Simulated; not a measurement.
# Ce2Cd2Cs2Se6, r2SCAN: a self-consistent calculation at fixed positions

Program: an electronic-structure code (development build), plane waves with its own PAW datasets. The cell is disordered. It was generated, and needn't be a real material.

## Input

Lengths are in Å, energies in eV and positions fractional. Keys for the starting density, mixing and convergence are left out.

```yaml
crystal:
  lattice:
    - [7.200899, 0.41106, 1.233553]
    - [0.532814, 6.49953, 0.62928]
    - [0.228167, -0.978749, 8.552856]
  atoms:
    - { symbol: Ce, position: [0.019091, 0.757369, 0.687968] }
    - { symbol: Ce, position: [0.308107, 0.769177, 0.285128] }
    - { symbol: Cd, position: [0.282318, 0.249917, 0.16135] }
    - { symbol: Cd, position: [0.23007, 0.176294, 0.645257] }
    - { symbol: Cs, position: [0.777965, 0.307983, 0.900286] }
    - { symbol: Cs, position: [0.698082, 0.055829, 0.41619] }
    - { symbol: Se, position: [0.439545, 0.521314, 0.570198] }
    - { symbol: Se, position: [0.720576, 0.549343, 0.308203] }
    - { symbol: Se, position: [0.026276, 0.592554, 0.099003] }
    - { symbol: Se, position: [0.368458, 0.923806, 0.894784] }
    - { symbol: Se, position: [0.314932, 0.445758, 0.870565] }
    - { symbol: Se, position: [0.720204, 0.827223, 0.035988] }
kpoints:
  mp_grid: { grid: [3, 3, 2], shift: [0.0, 0.0, 0.5] }
magnetization:
  spin_polarized: false
scf:
  occupations: { method: fermi_dirac }
  lower_state_search: standard
hamiltonian:
  pseudopotentials: { kind: paw }
  xc: r2scan
basis:
  ecutwfc: 500
```

## Result

- Free energy: -73960.8395 eV per cell, -6163.4033 eV per atom (its zero depends on the PAW datasets)
- Energy extrapolated to zero smearing: -73960.5090 eV per cell
- Valence electrons: 178
- k-points at the start of the run: 9
- Spin: not polarised

Electrons near each atom are the smooth valence density's integral over a sphere (radii in Å: Ce 1.40, Cd 1.40, Cs 1.40, Se 1.40). The spheres may overlap, only waves up to 11 Å⁻¹ are summed, and the values aren't ionic charges.

| Atom | Electrons |
|---|---|
| Ce 1 | 9.23 |
| Ce 2 | 9.20 |
| Cd 3 | 18.69 |
| Cd 4 | 18.67 |
| Cs 5 | 6.70 |
| Cs 6 | 6.69 |
| Se 7 | 14.99 |
| Se 8 | 14.96 |
| Se 9 | 15.01 |
| Se 10 | 14.83 |
| Se 11 | 14.98 |
| Se 12 | 14.93 |

Long-wave Fourier components of the smooth valence density, as its integral over the cell times exp(-iG·r), in electrons:

| h k l | d, Å | Re | Im |
|---|---|---|---|
| 0 0 1 | 8.451 | 22.2 | -0.67 |
| 1 0 0 | 7.098 | -17.0 | -36.2 |
| 0 1 0 | 6.469 | -20.9 | 4.72 |
| 1 0 1 | 6.035 | 31.9 | -5.06 |
| 0 1 -1 | 5.252 | -6.61 | -1.79 |
| 1 1 0 | 5.207 | -31.6 | 4.33 |
| 0 1 1 | 5.029 | 13.2 | 21.0 |
| 1 0 -1 | 4.985 | -17.6 | 1.93 |
| 1 1 1 | 4.656 | -37.7 | 25.1 |
| 1 -1 0 | 4.445 | 28.2 | -8.34 |
| 1 1 -1 | 4.240 | -26.8 | -3.54 |
| 0 0 2 | 4.226 | -1.32 | -16.3 |
| 1 -1 1 | 4.204 | -23.2 | 10.8 |
| 1 0 2 | 3.982 | -30.5 | -4.73 |

This state isn't known to be the ground state.
